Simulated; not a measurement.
# TeCe2O2, r2SCAN: a self-consistent calculation at fixed positions

Program: an electronic-structure code (development build), plane waves with its own PAW datasets. The cell matches entry 1522146 of the Crystallography Open Database, at 1.019 times its volume per atom.

## Input

Lengths are in Å, energies in eV and positions fractional. Keys for the starting density, mixing and convergence are left out.

```yaml
crystal:
  lattice:
    - [-2.05366329, 2.05366329, 6.51414328]
    - [2.05366329, -2.05366329, 6.51414328]
    - [2.05366329, 2.05366329, -6.51414328]
  atoms:
    - { symbol: Te, position: [0.0, 0.0, 0.0] }
    - { symbol: Ce, position: [0.34138, 0.34138, 0.0] }
    - { symbol: Ce, position: [0.65862, 0.65862, 0.0] }
    - { symbol: O, position: [0.25, 0.75, 0.5] }
    - { symbol: O, position: [0.75, 0.25, 0.5] }
kpoints:
  mp_grid: { grid: [5, 5, 6], shift: [0.0, 0.0, 0.5] }
magnetization:
  spin_polarized: false
scf:
  occupations: { method: methfessel_paxton, width: 0.1499 }
  lower_state_search: standard
hamiltonian:
  pseudopotentials: { kind: paw }
  xc: r2scan
basis:
  ecutwfc: 500
```

## Result

- Free energy: -21321.1640 eV per cell, -4264.2328 eV per atom (its zero depends on the PAW datasets)
- Energy extrapolated to zero smearing: -21321.1536 eV per cell
- Valence electrons: 52
- k-points at the start of the run: 45
- Spin: not polarised

Electrons near each atom are the smooth valence density's integral over a sphere (radii in Å: Te 1.40, Ce 1.40, O 0.95). The spheres may overlap, only waves up to 11 Å⁻¹ are summed, and the values aren't ionic charges.

| Atom | Electrons |
|---|---|
| Te 1 | 14.20 |
| Ce 2 | 9.31 |
| Ce 3 | 9.31 |
| O 4 | 5.73 |
| O 5 | 5.73 |

Long-wave Fourier components of the smooth valence density, as its integral over the cell times exp(-iG·r), in electrons:

| h k l | d, Å | Re | Im |
|---|---|---|---|
| 1 1 -1 | 6.514 | -5.05 | 0.00 |
| 0 1 0 | 3.917 | 4.44 | 0.00 |
| 0 1 -1 | 3.917 | 4.44 | 0.00 |
| 1 0 0 | 3.917 | 4.44 | 0.00 |
| 1 0 -1 | 3.917 | 4.44 | 0.00 |
| 2 2 -2 | 3.257 | 12.8 | 0.00 |
| 1 2 -2 | 2.984 | 18.4 | 0.00 |
| 1 2 -1 | 2.984 | 18.4 | 0.00 |
| 2 1 -2 | 2.984 | 18.4 | 0.00 |
| 2 1 -1 | 2.984 | 18.4 | 0.00 |
| 0 0 1 | 2.904 | 8.86 | 0.00 |
| 1 -1 0 | 2.904 | 8.85 | 0.00 |
| 0 2 -1 | 2.653 | 13.7 | 0.00 |
| 1 1 0 | 2.653 | 13.7 | 0.00 |

This state isn't known to be the ground state.
